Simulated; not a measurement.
# Tl4Se4, PBE: a self-consistent calculation at fixed positions

Program: an electronic-structure code (development build), plane waves with its own PAW datasets. The cell matches entry 1010454 of the Crystallography Open Database, at 1.026 times its volume per atom.

## Input

Lengths are in Å, energies in eV and positions fractional. Keys for the starting density, mixing and convergence are left out.

```yaml
crystal:
  lattice:
    - [-4.044786, 4.044786, 3.530362]
    - [4.044786, -4.044786, 3.530362]
    - [4.044786, 4.044786, -3.530362]
  atoms:
    - { symbol: Tl, position: [0.25, 0.25, 0.0] }
    - { symbol: Tl, position: [0.75, 0.75, 0.0] }
    - { symbol: Tl, position: [0.75, 0.25, 0.5] }
    - { symbol: Tl, position: [0.25, 0.75, 0.5] }
    - { symbol: Se, position: [0.679, 0.179, 0.858] }
    - { symbol: Se, position: [0.179, 0.321, 0.5] }
    - { symbol: Se, position: [0.321, 0.821, 0.142] }
    - { symbol: Se, position: [0.821, 0.679, 0.5] }
kpoints:
  mp_grid: { grid: [4, 4, 3], shift: [0.0, 0.0, 0.5] }
magnetization:
  spin_polarized: false
scf:
  occupations: { method: fermi_dirac }
  lower_state_search: "off"
hamiltonian:
  pseudopotentials: { kind: paw }
  xc: pbe
basis:
  ecutwfc: 420
```

## Result

- Free energy: -67655.0594 eV per cell, -8456.8824 eV per atom (its zero depends on the PAW datasets)
- Energy extrapolated to zero smearing: -67655.0534 eV per cell
- Valence electrons: 116
- k-points at the start of the run: 17
- Spin: not polarised

Electrons near each atom are the smooth valence density's integral over a sphere (radii in Å: Tl 1.40, Se 1.40). The spheres may overlap, only waves up to 11 Å⁻¹ are summed, and the values aren't ionic charges.

| Atom | Electrons |
|---|---|
| Tl 1 | 11.13 |
| Tl 2 | 11.13 |
| Tl 3 | 11.28 |
| Tl 4 | 11.28 |
| Se 5 | 14.90 |
| Se 6 | 14.90 |
| Se 7 | 14.90 |
| Se 8 | 14.90 |

Long-wave Fourier components of the smooth valence density, as its integral over the cell times exp(-iG·r), in electrons:

| h k l | d, Å | Re | Im |
|---|---|---|---|
| 0 0 1 | 5.720 | -10.5 | 0.00 |
| 1 -1 0 | 5.720 | -10.5 | 0.00 |
| 1 -1 1 | 4.045 | 3.57 | 0.00 |
| 1 -1 -1 | 4.045 | 3.57 | 0.00 |
| 1 1 -1 | 3.530 | 16.0 | 0.00 |
| 0 1 1 | 3.220 | 32.0 | 0.00 |
| 0 1 -2 | 3.220 | -32.0 | 0.00 |
| 1 0 1 | 3.220 | -32.0 | 0.00 |
| 1 0 -2 | 3.220 | 32.0 | 0.00 |
| 1 -2 0 | 3.220 | -32.0 | 0.00 |
| 1 -2 1 | 3.220 | 32.0 | 0.00 |
| 2 -1 0 | 3.220 | 32.0 | 0.00 |
| 2 -1 -1 | 3.220 | -32.0 | 0.00 |
| 0 2 -1 | 3.004 | -8.16 | 0.00 |

This state isn't known to be the ground state.
